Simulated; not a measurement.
# Br3F8Rb2, r2SCAN: a self-consistent calculation at fixed positions

Program: an electronic-structure code (development build), plane waves with its own PAW datasets. The cell is a crystal's, with a point defect. It was generated, and needn't be a real material.

## Input

Lengths are in Å, energies in eV and positions fractional. Keys for the starting density, mixing and convergence are left out.

```yaml
crystal:
  lattice:
    - [-0.057224, 6.510705, -0.018129]
    - [6.642886, -0.057224, -0.007235]
    - [3.299375, 3.243138, -6.008097]
  atoms:
    - { symbol: Br, position: [0.544009, 0.000594, 0.969655] }
    - { symbol: Br, position: [0.031465, 0.521653, 0.973078] }
    - { symbol: F, position: [0.747362, 0.254438, 0.766992] }
    - { symbol: F, position: [0.252995, 0.462757, 0.788636] }
    - { symbol: F, position: [0.444782, 0.973771, 0.748093] }
    - { symbol: F, position: [0.003241, 0.779324, 0.758179] }
    - { symbol: F, position: [0.748529, 0.539307, 0.207717] }
    - { symbol: F, position: [0.197257, 0.738392, 0.226022] }
    - { symbol: F, position: [0.015301, 0.205267, 0.224976] }
    - { symbol: F, position: [0.508465, 0.030391, 0.236316] }
    - { symbol: Rb, position: [0.996404, 0.966175, 0.021016] }
    - { symbol: Rb, position: [0.52154, 0.509187, 0.986896] }
    - { symbol: Br, position: [0.714271, 0.273625, 0.529182] }
kpoints:
  mp_grid: { grid: [3, 3, 3], shift: [0.0, 0.0, 0.5] }
magnetization:
  spin_polarized: false
scf:
  occupations: { method: methfessel_paxton, width: 0.0444 }
  lower_state_search: "off"
hamiltonian:
  pseudopotentials: { kind: paw }
  xc: r2scan
basis:
  ecutwfc: 500
```

## Result

- Free energy: -21400.0035 eV per cell, -1646.1541 eV per atom (its zero depends on the PAW datasets)
- Energy extrapolated to zero smearing: -21400.0012 eV per cell
- Valence electrons: 95
- k-points at the start of the run: 14
- Spin: not polarised

Electrons near each atom are the smooth valence density's integral over a sphere (radii in Å: Br 1.40, F 0.96, Rb 1.40). The spheres may overlap, only waves up to 11 Å⁻¹ are summed, and the values aren't ionic charges.

| Atom | Electrons |
|---|---|
| Br 1 | 6.74 |
| Br 2 | 6.89 |
| F 3 | 6.89 |
| F 4 | 6.77 |
| F 5 | 6.69 |
| F 6 | 6.69 |
| F 7 | 6.71 |
| F 8 | 6.65 |
| F 9 | 6.64 |
| F 10 | 6.62 |
| Rb 11 | 7.54 |
| Rb 12 | 7.48 |
| Br 13 | 6.34 |

Long-wave Fourier components of the smooth valence density, as its integral over the cell times exp(-iG·r), in electrons:

| h k l | d, Å | Re | Im |
|---|---|---|---|
| 0 0 1 | 5.995 | 25.8 | 2.25 |
| 0 1 1 | 5.816 | 0.28 | 5.57 |
| 0 1 0 | 5.805 | 1.94 | -2.51 |
| 1 0 1 | 5.734 | 3.41 | -7.51 |
| 1 0 0 | 5.708 | 1.16 | 4.14 |
| 1 -1 0 | 4.690 | -19.4 | -6.25 |
| 1 1 1 | 4.609 | -17.6 | 2.47 |
| 1 -1 1 | 3.698 | 5.35 | -2.06 |
| 1 -1 -1 | 3.690 | 6.90 | 4.46 |
| 1 1 2 | 3.664 | -0.08 | -2.20 |
| 1 1 0 | 3.644 | 7.18 | 3.27 |
| 0 1 2 | 3.428 | -3.65 | -4.61 |
| 0 1 -1 | 3.421 | -3.10 | 5.96 |
| 1 0 2 | 3.415 | 1.26 | 3.77 |

This state isn't known to be the ground state.
